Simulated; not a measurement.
# Au3Ga3H3, r2SCAN: a self-consistent calculation at fixed positions

Program: an electronic-structure code (development build), plane waves with its own PAW datasets. The cell is a known structure type with other elements put in, at an estimated volume. It was generated, and needn't be a real material.

## Input

Lengths are in Å, energies in eV and positions fractional. Keys for the starting density, mixing and convergence are left out.

```yaml
crystal:
  lattice:
    - [6.899899, 0.0, 0.0]
    - [-3.449949, 5.975489, 0.0]
    - [0.0, 0.0, 3.159371]
  atoms:
    - { symbol: Au, position: [0.0, 0.0, 0.0] }
    - { symbol: Au, position: [0.3333, 0.6667, 0.5] }
    - { symbol: Au, position: [0.6667, 0.3333, 0.5] }
    - { symbol: Ga, position: [0.2816, 0.0, 0.5] }
    - { symbol: Ga, position: [0.7184, 0.7184, 0.5] }
    - { symbol: Ga, position: [0.0, 0.2816, 0.5] }
    - { symbol: H, position: [0.6152, 0.0, 0.0] }
    - { symbol: H, position: [0.3848, 0.3848, 0.0] }
    - { symbol: H, position: [0.0, 0.6152, 0.0] }
kpoints:
  mp_grid: { grid: [3, 3, 6], shift: [0.0, 0.0, 0.0] }
magnetization:
  spin_polarized: false
scf:
  occupations: { method: fermi_dirac }
  lower_state_search: "off"
hamiltonian:
  pseudopotentials: { kind: paw }
  xc: r2scan
basis:
  ecutwfc: 500
```

## Result

- Free energy: -50903.7324 eV per cell, -5655.9703 eV per atom (its zero depends on the PAW datasets)
- Energy extrapolated to zero smearing: -50903.6584 eV per cell
- Valence electrons: 99
- k-points at the start of the run: 16
- Spin: not polarised

Electrons near each atom are the smooth valence density's integral over a sphere (radii in Å: Au 1.40, Ga 1.40, H 0.66). The spheres may overlap, only waves up to 11 Å⁻¹ are summed, and the values aren't ionic charges.

| Atom | Electrons |
|---|---|
| Au 1 | 18.22 |
| Au 2 | 17.92 |
| Au 3 | 17.92 |
| Ga 4 | 12.21 |
| Ga 5 | 12.21 |
| Ga 6 | 12.21 |
| H 7 | 0.49 |
| H 8 | 0.49 |
| H 9 | 0.49 |

Long-wave Fourier components of the smooth valence density, as its integral over the cell times exp(-iG·r), in electrons:

| h k l | d, Å | Re | Im |
|---|---|---|---|
| 1 0 0 | 5.976 | 6.52 | 0.00 |
| 0 1 0 | 5.976 | 6.52 | 0.00 |
| 1 -1 0 | 5.976 | 6.50 | 0.00 |
| 1 1 0 | 3.450 | 25.5 | -21.0 |
| 2 -1 0 | 3.450 | 25.5 | 21.0 |
| 1 -2 0 | 3.450 | 25.5 | -21.0 |
| 0 0 1 | 3.159 | -38.1 | 0.00 |
| 2 0 0 | 2.988 | -6.84 | 0.00 |
| 0 2 0 | 2.988 | -6.84 | 0.00 |
| 2 -2 0 | 2.988 | -6.82 | 0.00 |
| 0 1 1 | 2.793 | 16.3 | 0.00 |
| 0 1 -1 | 2.793 | 16.3 | 0.00 |
| 1 0 1 | 2.793 | 16.3 | 0.00 |
| 1 0 -1 | 2.793 | 16.3 | 0.00 |

This state isn't known to be the ground state.
